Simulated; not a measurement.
# PtO2Cu3, HSE06: a self-consistent calculation at fixed positions

Program: an electronic-structure code (development build), plane waves with its own PAW datasets. The cell is a known structure type with other elements put in, at an estimated volume. It was generated, and needn't be a real material.

## Input

Lengths are in Å, energies in eV and positions fractional. Keys for the starting density, mixing and convergence are left out.

```yaml
crystal:
  lattice:
    - [2.32391276, 4.02513274, 0.0]
    - [-2.32391276, 4.02513274, 0.0]
    - [0.0, 0.0, 4.8178036]
  atoms:
    - { symbol: Pt, position: [0.0, 0.0, 0.5] }
    - { symbol: O, position: [0.3333, 0.3334, 0.19] }
    - { symbol: O, position: [0.6667, 0.6666, 0.81] }
    - { symbol: Cu, position: [0.5, 0.0, 0.0], spin: 1.0 }
    - { symbol: Cu, position: [0.5, 0.5, 0.0], spin: 1.0 }
    - { symbol: Cu, position: [0.0, 0.5, 0.0], spin: 1.0 }
kpoints:
  mp_grid: { grid: [3, 3, 2], shift: [0, 0, 0] }
magnetization:
  spin_polarized: true
scf:
  occupations: { method: fermi_dirac, width: 0.0803 }
hamiltonian:
  pseudopotentials: { kind: paw }
  xc: hse06
basis:
  ecutwfc: 420
```

## Result

The hybrid ran on the mesh above. Its free energy and density were then corrected to a 5×5×4 mesh, by adding the change that a PBE run showed between the two meshes.

- Free energy: -33521.4897 eV per cell, -5586.9149 eV per atom (its zero depends on the PAW datasets)
- Valence electrons: 87
- k-points at the start of the run: 8
- Spin: collinear, with every site's spin moment under 0.01 μB

Electrons near each atom are the smooth valence density's integral over a sphere (radii in Å: Pt 1.40, O 0.95, Cu 1.40). The spheres may overlap, only waves up to 11 Å⁻¹ are summed, and the values aren't ionic charges.

| Atom | Electrons |
|---|---|
| Pt 1 | 16.58 |
| O 2 | 6.18 |
| O 3 | 6.18 |
| Cu 4 | 20.71 |
| Cu 5 | 20.71 |
| Cu 6 | 20.71 |

Long-wave Fourier components of the smooth valence density, as its integral over the cell times exp(-iG·r), in electrons:

| h k l | d, Å | Re | Im |
|---|---|---|---|
| 0 0 1 | 4.818 | 39.8 | 0.00 |
| 0 1 0 | 4.025 | -7.75 | 0.00 |
| 1 0 0 | 4.025 | -7.75 | 0.00 |
| 1 1 0 | 4.025 | -7.75 | 0.00 |
| 0 1 1 | 3.089 | -34.8 | 0.00 |
| 0 1 -1 | 3.089 | -20.3 | 0.00 |
| 1 0 1 | 3.089 | -34.8 | 0.00 |
| 1 0 -1 | 3.089 | -20.2 | 0.00 |
| 1 1 1 | 3.089 | -20.2 | 0.00 |
| 1 1 -1 | 3.089 | -34.8 | 0.00 |
| 0 0 2 | 2.409 | 42.1 | 0.00 |
| 1 2 0 | 2.324 | 2.86 | 0.00 |
| 1 -1 0 | 2.324 | 2.86 | 0.00 |
| 2 1 0 | 2.324 | 2.86 | 0.00 |

This state isn't known to be the ground state.
